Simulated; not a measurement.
# YSi2Pd2, PBE: a self-consistent calculation at fixed positions

Program: an electronic-structure code (development build), plane waves with its own PAW datasets. The cell is a known structure type with other elements put in, at an estimated volume. It was generated, and needn't be a real material.

## Input

Lengths are in Å, energies in eV and positions fractional. Keys for the starting density, mixing and convergence are left out.

```yaml
crystal:
  lattice:
    - [0.0, 4.183146, 0.0]
    - [4.183146, 0.0, 0.0]
    - [2.091573, 2.091573, -4.933329]
  atoms:
    - { symbol: "Y", position: [0.0, 0.0, 0.0] }
    - { symbol: Si, position: [0.375, 0.375, 0.25] }
    - { symbol: Si, position: [0.625, 0.625, 0.75] }
    - { symbol: Pd, position: [0.75, 0.25, 0.5] }
    - { symbol: Pd, position: [0.25, 0.75, 0.5] }
kpoints:
  mp_grid: { grid: [5, 5, 4], shift: [0.0, 0.0, 0.5] }
magnetization:
  spin_polarized: false
scf:
  occupations: { method: fermi_dirac }
  lower_state_search: "off"
hamiltonian:
  pseudopotentials: { kind: paw }
  xc: pbe
basis:
  ecutwfc: 420
```

## Result

- Free energy: -19070.6770 eV per cell, -3814.1354 eV per atom (its zero depends on the PAW datasets)
- Energy extrapolated to zero smearing: -19070.6395 eV per cell
- Valence electrons: 55
- k-points at the start of the run: 30
- Spin: not polarised

Electrons near each atom are the smooth valence density's integral over a sphere (radii in Å: Y 1.40, Si 1.40, Pd 1.40). The spheres may overlap, only waves up to 11 Å⁻¹ are summed, and the values aren't ionic charges.

| Atom | Electrons |
|---|---|
| Y 1 | 8.80 |
| Si 2 | 3.69 |
| Si 3 | 3.69 |
| Pd 4 | 17.60 |
| Pd 5 | 17.60 |

Long-wave Fourier components of the smooth valence density, as its integral over the cell times exp(-iG·r), in electrons:

| h k l | d, Å | Re | Im |
|---|---|---|---|
| 0 0 1 | 4.933 | -22.3 | 0.00 |
| 0 1 0 | 3.851 | 4.04 | 0.00 |
| 0 1 1 | 3.851 | 4.04 | 0.00 |
| 1 0 0 | 3.851 | 4.04 | 0.00 |
| 1 0 1 | 3.851 | 4.04 | 0.00 |
| 1 1 1 | 2.958 | -15.9 | 0.00 |
| 1 -1 0 | 2.958 | -15.9 | 0.00 |
| 0 1 2 | 2.586 | 5.17 | 0.00 |
| 0 1 -1 | 2.586 | 5.16 | 0.00 |
| 1 0 2 | 2.586 | 5.17 | 0.00 |
| 1 0 -1 | 2.586 | 5.16 | 0.00 |
| 1 1 0 | 2.537 | 24.1 | 0.00 |
| 1 1 2 | 2.537 | 24.1 | 0.00 |
| 1 -1 1 | 2.537 | 24.1 | 0.00 |

This state isn't known to be the ground state.
